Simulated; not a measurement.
# F6TiMn, LDA: a self-consistent calculation at fixed positions

Program: an electronic-structure code (development build), plane waves with its own PAW datasets. The cell is a known structure type with other elements put in, at an estimated volume. It was generated, and needn't be a real material.

## Input

Lengths are in Å, energies in eV and positions fractional. Keys for the starting density, mixing and convergence are left out.

```yaml
crystal:
  lattice:
    - [5.37928861, 0.0, 0.0]
    - [-2.6896443, 4.65860619, 0.0]
    - [-2.6896443, 1.55286873, 4.65535147]
  atoms:
    - { symbol: F, position: [0.3454, 0.2543, 0.2598] }
    - { symbol: F, position: [0.7457, 0.8313, 0.2598] }
    - { symbol: F, position: [0.1687, 0.6546, 0.2598] }
    - { symbol: F, position: [0.6546, 0.7457, 0.7402] }
    - { symbol: F, position: [0.2543, 0.1687, 0.7402] }
    - { symbol: F, position: [0.8313, 0.3454, 0.7402] }
    - { symbol: Ti, position: [0.0, 0.0, 0.0] }
    - { symbol: Mn, position: [0.5, 0.5, 0.5] }
kpoints:
  mp_grid: { grid: [4, 4, 4], shift: [0.0, 0.0, 0.5] }
magnetization:
  spin_polarized: false
scf:
  occupations: { method: fermi_dirac, width: 0.0876 }
  lower_state_search: "off"
hamiltonian:
  pseudopotentials: { kind: paw }
  xc: lda
total_charge: -2
basis:
  ecutwfc: 420
```

## Result

- Free energy: -11047.1555 eV per cell, -1380.8944 eV per atom (its zero depends on the PAW datasets)
- Energy extrapolated to zero smearing: -11047.0333 eV per cell
- Valence electrons: 71
- k-points at the start of the run: 12
- Spin: not polarised

Electrons near each atom are the smooth valence density's integral over a sphere (radii in Å: F 0.96, Ti 1.40, Mn 1.40). The spheres may overlap, only waves up to 11 Å⁻¹ are summed, and the values aren't ionic charges.

| Atom | Electrons |
|---|---|
| F 1 | 6.74 |
| F 2 | 6.74 |
| F 3 | 6.74 |
| F 4 | 6.74 |
| F 5 | 6.74 |
| F 6 | 6.74 |
| Ti 7 | 11.45 |
| Mn 8 | 15.58 |

Long-wave Fourier components of the smooth valence density, as its integral over the cell times exp(-iG·r), in electrons:

| h k l | d, Å | Re | Im |
|---|---|---|---|
| 0 0 1 | 4.655 | -5.61 | 0.00 |
| 0 1 0 | 4.419 | -4.53 | 0.00 |
| 1 0 0 | 4.419 | -4.53 | 0.00 |
| 1 -1 -1 | 4.419 | -4.53 | 0.00 |
| 0 1 1 | 3.875 | 29.0 | 0.00 |
| 1 0 -1 | 3.875 | 29.0 | 0.00 |
| 1 -1 0 | 3.875 | 29.0 | 0.00 |
| 0 1 -1 | 2.794 | 9.68 | 0.00 |
| 1 0 1 | 2.794 | 9.68 | 0.00 |
| 1 -1 -2 | 2.794 | 9.68 | 0.00 |
| 1 1 0 | 2.690 | 3.63 | 0.00 |
| 1 -2 -1 | 2.690 | 3.63 | 0.00 |
| 2 -1 -1 | 2.690 | 3.63 | 0.00 |
| 0 1 2 | 2.396 | -2.76 | 0.00 |

This state isn't known to be the ground state.
